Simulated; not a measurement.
# Li3H3PbDyGe, PBE: a self-consistent calculation at fixed positions

Program: an electronic-structure code (development build), plane waves with its own PAW datasets. The cell is a stack of two films. It was generated, and needn't be a real material.

## Input

Lengths are in Å, energies in eV and positions fractional. Keys for the starting density, mixing and convergence are left out.

```yaml
crystal:
  lattice:
    - [3.756165, -0.005985, 0.017927]
    - [1.872899, 3.259582, 0.036482]
    - [0.051235, 0.090816, 10.757816]
  atoms:
    - { symbol: Li, position: [0.82242, 0.085273, 0.091841] }
    - { symbol: Li, position: [0.134892, 0.401151, 0.215085] }
    - { symbol: Li, position: [0.516227, 0.72915, 0.330208] }
    - { symbol: H, position: [0.166887, 0.387338, 0.040745] }
    - { symbol: H, position: [0.524108, 0.713739, 0.158392] }
    - { symbol: H, position: [0.819904, 0.060488, 0.256962] }
    - { symbol: Pb, position: [0.392944, 0.836091, 0.753036] }
    - { symbol: Dy, position: [0.701418, 0.171162, 0.894443] }
    - { symbol: Ge, position: [0.689131, 0.180782, 0.492421] }
kpoints:
  mp_grid: { grid: [6, 6, 2], shift: [0.0, 0.0, 0.0] }
magnetization:
  spin_polarized: false
scf:
  occupations: { method: fermi_dirac }
  lower_state_search: "off"
hamiltonian:
  pseudopotentials: { kind: paw }
  xc: pbe
basis:
  ecutwfc: 420
```

## Result

- Free energy: -27461.4809 eV per cell, -3051.2757 eV per atom (its zero depends on the PAW datasets)
- Energy extrapolated to zero smearing: -27461.1040 eV per cell
- Valence electrons: 60
- k-points at the start of the run: 40
- Spin: not polarised

Electrons near each atom are the smooth valence density's integral over a sphere (radii in Å: Li 1.40, H 0.66, Pb 1.40, Dy 1.40, Ge 1.40). The spheres may overlap, only waves up to 11 Å⁻¹ are summed, and the values aren't ionic charges.

| Atom | Electrons |
|---|---|
| Li 1 | 3.16 |
| Li 2 | 2.77 |
| Li 3 | 2.85 |
| H 4 | 0.63 |
| H 5 | 0.63 |
| H 6 | 0.62 |
| Pb 7 | 12.33 |
| Dy 8 | 18.33 |
| Ge 9 | 12.47 |

Long-wave Fourier components of the smooth valence density, as its integral over the cell times exp(-iG·r), in electrons:

| h k l | d, Å | Re | Im |
|---|---|---|---|
| 0 0 1 | 10.756 | 4.86 | 15.5 |
| 0 0 2 | 5.378 | 1.93 | 15.6 |
| 0 0 3 | 3.585 | -16.6 | 2.49 |
| 0 1 0 | 3.262 | 14.5 | -14.1 |
| 1 0 0 | 3.260 | -14.0 | 17.7 |
| 1 1 0 | 3.251 | 16.9 | 8.42 |
| 0 1 1 | 3.137 | 1.60 | 6.00 |
| 1 1 1 | 3.126 | 2.22 | 8.47 |
| 1 0 -1 | 3.120 | 4.22 | 9.07 |
| 1 0 1 | 3.120 | 0.16 | -7.11 |
| 0 1 -1 | 3.107 | 1.04 | -10.1 |
| 1 1 -1 | 3.097 | -0.79 | -4.97 |
| 0 1 2 | 2.810 | 11.2 | -12.0 |
| 1 1 2 | 2.803 | 1.60 | 25.2 |

This state isn't known to be the ground state.
